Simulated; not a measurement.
# Pd4In2, r2SCAN: a self-consistent calculation at fixed positions

Program: an electronic-structure code (development build), plane waves with its own PAW datasets. The cell is a known structure type with other elements put in, at an estimated volume. It was generated, and needn't be a real material.

## Input

Lengths are in Å, energies in eV and positions fractional. Keys for the starting density, mixing and convergence are left out.

```yaml
crystal:
  lattice:
    - [2.17978967, 3.77550571, 0.0]
    - [-2.17978967, 3.77550571, 0.0]
    - [0.0, 0.0, 5.3527154]
  atoms:
    - { symbol: Pd, position: [0.0, 0.0, 0.0] }
    - { symbol: Pd, position: [0.0, 0.0, 0.5] }
    - { symbol: In, position: [0.3333, 0.3334, 0.25] }
    - { symbol: In, position: [0.6666, 0.6667, 0.75] }
    - { symbol: Pd, position: [0.3333, 0.3334, 0.75] }
    - { symbol: Pd, position: [0.6666, 0.6667, 0.25] }
kpoints:
  mp_grid: { grid: [5, 5, 4], shift: [0.0, 0.0, 0.0] }
magnetization:
  spin_polarized: false
scf:
  occupations: { method: fermi_dirac }
  lower_state_search: "off"
hamiltonian:
  pseudopotentials: { kind: paw }
  xc: r2scan
basis:
  ecutwfc: 500
```

## Result

- Free energy: -39169.0348 eV per cell, -6528.1725 eV per atom (its zero depends on the PAW datasets)
- Energy extrapolated to zero smearing: -39168.9959 eV per cell
- Valence electrons: 98
- k-points at the start of the run: 27
- Spin: not polarised

Electrons near each atom are the smooth valence density's integral over a sphere (radii in Å: Pd 1.40, In 1.40). The spheres may overlap, only waves up to 11 Å⁻¹ are summed, and the values aren't ionic charges.

| Atom | Electrons |
|---|---|
| Pd 1 | 17.53 |
| Pd 2 | 17.53 |
| In 3 | 11.90 |
| In 4 | 11.90 |
| Pd 5 | 17.70 |
| Pd 6 | 17.70 |

Long-wave Fourier components of the smooth valence density, as the integral over the cell of the density times exp(-iG·r), in electrons:

| h k l | d, Å | Re | Im |
|---|---|---|---|
| 0 1 0 | 3.776 | 4.62 | 0.01 |
| 1 0 0 | 3.776 | 4.62 | -0.01 |
| 1 1 0 | 3.776 | 4.63 | 0.00 |
| 0 1 1 | 3.085 | 7.29 | 0.00 |
| 0 1 -1 | 3.085 | -7.29 | 0.00 |
| 1 0 1 | 3.085 | 7.29 | 0.00 |
| 1 0 -1 | 3.085 | -7.29 | 0.00 |
| 1 1 1 | 3.085 | -7.29 | 0.00 |
| 1 1 -1 | 3.085 | 7.29 | 0.00 |
| 0 0 2 | 2.676 | -13.6 | 0.00 |
| 0 1 2 | 2.183 | 30.6 | 0.00 |
| 0 1 -2 | 2.183 | 30.6 | 0.00 |
| 1 0 2 | 2.183 | 30.6 | 0.00 |
| 1 0 -2 | 2.183 | 30.6 | 0.00 |

This state isn't known to be the ground state.
